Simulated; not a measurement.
# Cu2F2O8, r2SCAN: a self-consistent calculation at fixed positions

Program: an electronic-structure code (development build), plane waves with its own PAW datasets. The cell is a known structure type with other elements put in, at an estimated volume. It was generated, and needn't be a real material.

## Input

Lengths are in Å, energies in eV and positions fractional. Keys for the starting density, mixing and convergence are left out.

```yaml
crystal:
  lattice:
    - [4.50853129, 0.0, 0.0]
    - [0.0, 5.45767607, 0.0]
    - [-0.07694754, 0.0, 4.74039248]
  atoms:
    - { symbol: Cu, position: [0.5, 0.675, 0.25] }
    - { symbol: Cu, position: [0.5, 0.325, 0.75] }
    - { symbol: F, position: [0.0, 0.1818, 0.25] }
    - { symbol: F, position: [0.0, 0.8182, 0.75] }
    - { symbol: O, position: [0.22, 0.106, 0.935] }
    - { symbol: O, position: [0.78, 0.106, 0.565] }
    - { symbol: O, position: [0.78, 0.894, 0.065] }
    - { symbol: O, position: [0.22, 0.894, 0.435] }
    - { symbol: O, position: [0.255, 0.377, 0.401] }
    - { symbol: O, position: [0.745, 0.377, 0.099] }
    - { symbol: O, position: [0.745, 0.623, 0.599] }
    - { symbol: O, position: [0.255, 0.623, 0.901] }
kpoints:
  mp_grid: { grid: [4, 4, 4], shift: [0.0, 0.5, 0.5] }
magnetization:
  spin_polarized: false
scf:
  occupations: { method: cold, width: 0.0209 }
  lower_state_search: "off"
hamiltonian:
  pseudopotentials: { kind: paw }
  xc: r2scan
basis:
  ecutwfc: 500
```

## Result

- Free energy: -19387.1158 eV per cell, -1615.5930 eV per atom (its zero depends on the PAW datasets)
- Energy extrapolated to zero smearing: -19387.1161 eV per cell
- Valence electrons: 100
- k-points at the start of the run: 16
- Spin: not polarised

Electrons near each atom are the smooth valence density's integral over a sphere (radii in Å: Cu 1.40, F 0.96, O 0.95). The spheres may overlap, only waves up to 11 Å⁻¹ are summed, and the values aren't ionic charges.

| Atom | Electrons |
|---|---|
| Cu 1 | 18.95 |
| Cu 2 | 18.95 |
| F 3 | 6.47 |
| F 4 | 6.47 |
| O 5 | 5.30 |
| O 6 | 5.30 |
| O 7 | 5.30 |
| O 8 | 5.30 |
| O 9 | 5.39 |
| O 10 | 5.39 |
| O 11 | 5.39 |
| O 12 | 5.39 |

Long-wave Fourier components of the smooth valence density, as its integral over the cell times exp(-iG·r), in electrons:

| h k l | d, Å | Re | Im |
|---|---|---|---|
| 0 1 0 | 5.458 | -8.77 | 0.00 |
| 1 0 0 | 4.508 | -17.5 | 0.00 |
| 0 1 1 | 3.579 | 14.2 | 0.00 |
| 0 1 -1 | 3.579 | -14.2 | 0.00 |
| 1 1 0 | 3.476 | 21.4 | 0.00 |
| 1 -1 0 | 3.476 | 21.4 | 0.00 |
| 1 1 -1 | 2.820 | 32.9 | 0.00 |
| 1 -1 -1 | 2.820 | -32.9 | 0.00 |
| 1 1 1 | 2.786 | -32.2 | 0.00 |
| 1 -1 1 | 2.786 | 32.2 | 0.00 |
| 0 2 0 | 2.729 | -18.2 | 0.00 |
| 0 0 2 | 2.370 | -20.0 | 0.00 |
| 0 2 1 | 2.365 | -13.6 | 0.00 |
| 0 2 -1 | 2.365 | 13.6 | 0.00 |

This state isn't known to be the ground state.
